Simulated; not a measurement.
# In2Be2Na3Zn4As3, a composed functional: a self-consistent calculation at fixed positions

Program: an electronic-structure code (development build), plane waves with its own PAW datasets. The cell is a stack of two films. It was generated, and needn't be a real material.

## Input

Lengths are in Å, energies in eV and positions fractional. Keys for the starting density, mixing and convergence are left out.

```yaml
crystal:
  lattice:
    - [9.670153, -0.029335, -0.210574]
    - [-0.355439, -4.10936, -0.017323]
    - [-0.167378, 0.050182, 7.941013]
  atoms:
    - { symbol: In, position: [0.951954, 0.65913, 0.324569] }
    - { symbol: In, position: [0.441835, 0.648851, 0.061746] }
    - { symbol: Be, position: [0.444087, 0.619945, 0.328636] }
    - { symbol: Be, position: [0.951258, 0.614686, 0.072265] }
    - { symbol: Na, position: [0.714925, 0.164346, 0.195911] }
    - { symbol: Na, position: [0.207793, 0.139395, 0.209819] }
    - { symbol: Na, position: [0.330658, 0.313893, 0.523398] }
    - { symbol: Zn, position: [0.088747, 0.221931, 0.796817] }
    - { symbol: Zn, position: [0.53459, 0.915363, 0.692628] }
    - { symbol: Zn, position: [0.709266, 0.511846, 0.889723] }
    - { symbol: Zn, position: [0.931497, 0.607486, 0.596121] }
    - { symbol: As, position: [0.485764, 0.387443, 0.854298] }
    - { symbol: As, position: [0.134126, 0.734126, 0.646219] }
    - { symbol: As, position: [0.825109, 0.070262, 0.752025] }
kpoints:
  mp_grid: { grid: [2, 5, 3], shift: [0.0, 0.0, 0.5] }
magnetization:
  spin_polarized: false
scf:
  occupations: { method: fermi_dirac }
  lower_state_search: "off"
hamiltonian:
  pseudopotentials: { kind: paw }
  xc: { exchange: { b88: 0.64, rpw86: 0.36 }, correlation: pbe }
basis:
  ecutwfc: 420
```

## Result

- Free energy: -43870.3416 eV per cell, -3133.5958 eV per atom (its zero depends on the PAW datasets)
- Energy extrapolated to zero smearing: -43870.2538 eV per cell
- Valence electrons: 150
- k-points at the start of the run: 16
- Spin: not polarised

Electrons near each atom are the smooth valence density's integral over a sphere (radii in Å: In 1.40, Be 1.31, Na 1.40, Zn 1.40, As 1.40). The spheres may overlap, only waves up to 11 Å⁻¹ are summed, and the values aren't ionic charges.

| Atom | Electrons |
|---|---|
| In 1 | 11.84 |
| In 2 | 12.08 |
| Be 3 | 1.67 |
| Be 4 | 1.75 |
| Na 5 | 8.24 |
| Na 6 | 8.25 |
| Na 7 | 8.42 |
| Zn 8 | 11.27 |
| Zn 9 | 11.16 |
| Zn 10 | 11.50 |
| Zn 11 | 12.08 |
| As 12 | 14.87 |
| As 13 | 14.49 |
| As 14 | 14.06 |

Long-wave Fourier components of the smooth valence density, as its integral over the cell times exp(-iG·r), in electrons:

| h k l | d, Å | Re | Im |
|---|---|---|---|
| 1 0 0 | 9.630 | 4.32 | 4.87 |
| 0 0 1 | 7.935 | 1.70 | 39.1 |
| 1 0 -1 | 6.260 | -19.2 | 11.2 |
| 1 0 1 | 5.997 | -32.6 | 9.93 |
| 2 0 0 | 4.815 | 15.4 | 2.77 |
| 2 0 -1 | 4.199 | -12.2 | -19.8 |
| 0 1 0 | 4.110 | -13.4 | -0.64 |
| 2 0 1 | 4.039 | 7.29 | 6.11 |
| 0 0 2 | 3.967 | -31.8 | -9.65 |
| 1 -1 0 | 3.900 | 5.51 | -7.46 |
| 1 0 -2 | 3.726 | -1.84 | -5.05 |
| 1 1 0 | 3.671 | 2.41 | 10.7 |
| 0 1 -1 | 3.668 | -8.06 | -13.8 |
| 0 1 1 | 3.631 | -3.49 | -13.2 |

This state isn't known to be the ground state.
